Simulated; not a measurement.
# F6BaPb, PBE: a self-consistent calculation at fixed positions

Program: an electronic-structure code (development build), plane waves with its own PAW datasets. The cell is disordered. It was generated, and needn't be a real material.

## Input

Lengths are in Å, energies in eV and positions fractional. Keys for the starting density, mixing and convergence are left out.

```yaml
crystal:
  lattice:
    - [5.384061, -1.00942, 1.069178]
    - [0.543996, 4.342268, 0.254451]
    - [-0.198469, -0.140089, 5.049196]
  atoms:
    - { symbol: F, position: [0.316274, 0.690765, 0.634244] }
    - { symbol: F, position: [0.387345, 0.362409, 0.899377] }
    - { symbol: F, position: [0.381184, 0.943685, 0.917724] }
    - { symbol: F, position: [0.474348, 0.636313, 0.134725] }
    - { symbol: F, position: [0.185166, 0.530431, 0.359082] }
    - { symbol: F, position: [0.618876, 0.550528, 0.596289] }
    - { symbol: Ba, position: [0.912911, 0.080719, 0.772554] }
    - { symbol: Pb, position: [0.47474, 0.132577, 0.346284] }
kpoints:
  mp_grid: { grid: [3, 4, 4], shift: [0.5, 0.0, 0.5] }
magnetization:
  spin_polarized: false
scf:
  occupations: { method: fermi_dirac }
  lower_state_search: "off"
hamiltonian:
  pseudopotentials: { kind: paw }
  xc: pbe
basis:
  ecutwfc: 420
```

## Result

- Free energy: -22696.1511 eV per cell, -2837.0189 eV per atom (its zero depends on the PAW datasets)
- Energy extrapolated to zero smearing: -22696.0790 eV per cell
- Valence electrons: 66
- k-points at the start of the run: 24
- Spin: not polarised

Electrons near each atom are the smooth valence density's integral over a sphere (radii in Å: F 0.96, Ba 1.40, Pb 1.40). The spheres may overlap, only waves up to 11 Å⁻¹ are summed, and the values aren't ionic charges.

| Atom | Electrons |
|---|---|
| F 1 | 6.64 |
| F 2 | 6.61 |
| F 3 | 6.62 |
| F 4 | 6.68 |
| F 5 | 6.64 |
| F 6 | 6.69 |
| Ba 7 | 7.28 |
| Pb 8 | 11.85 |

Long-wave Fourier components of the smooth valence density, as the integral over the cell of the density times exp(-iG·r), in electrons:

| h k l | d, Å | Re | Im |
|---|---|---|---|
| 1 0 0 | 5.503 | -26.4 | -15.5 |
| 0 0 1 | 4.988 | -3.91 | 3.14 |
| 0 1 0 | 4.376 | -5.28 | 1.09 |
| 1 0 1 | 4.031 | -4.74 | 2.87 |
| 1 -1 0 | 3.517 | -1.23 | 4.89 |
| 1 0 -1 | 3.433 | 0.00 | -6.61 |
| 0 1 1 | 3.346 | 3.82 | 0.59 |
| 1 1 0 | 3.340 | 6.51 | 2.50 |
| 0 1 -1 | 3.236 | 8.32 | -3.47 |
| 1 -1 1 | 2.982 | 3.88 | 6.99 |
| 1 1 1 | 2.948 | 6.55 | 6.26 |
| 1 -1 -1 | 2.778 | 5.19 | -4.57 |
| 2 0 0 | 2.752 | 7.13 | 11.0 |
| 1 1 -1 | 2.630 | -7.33 | -12.3 |

This state isn't known to be the ground state.
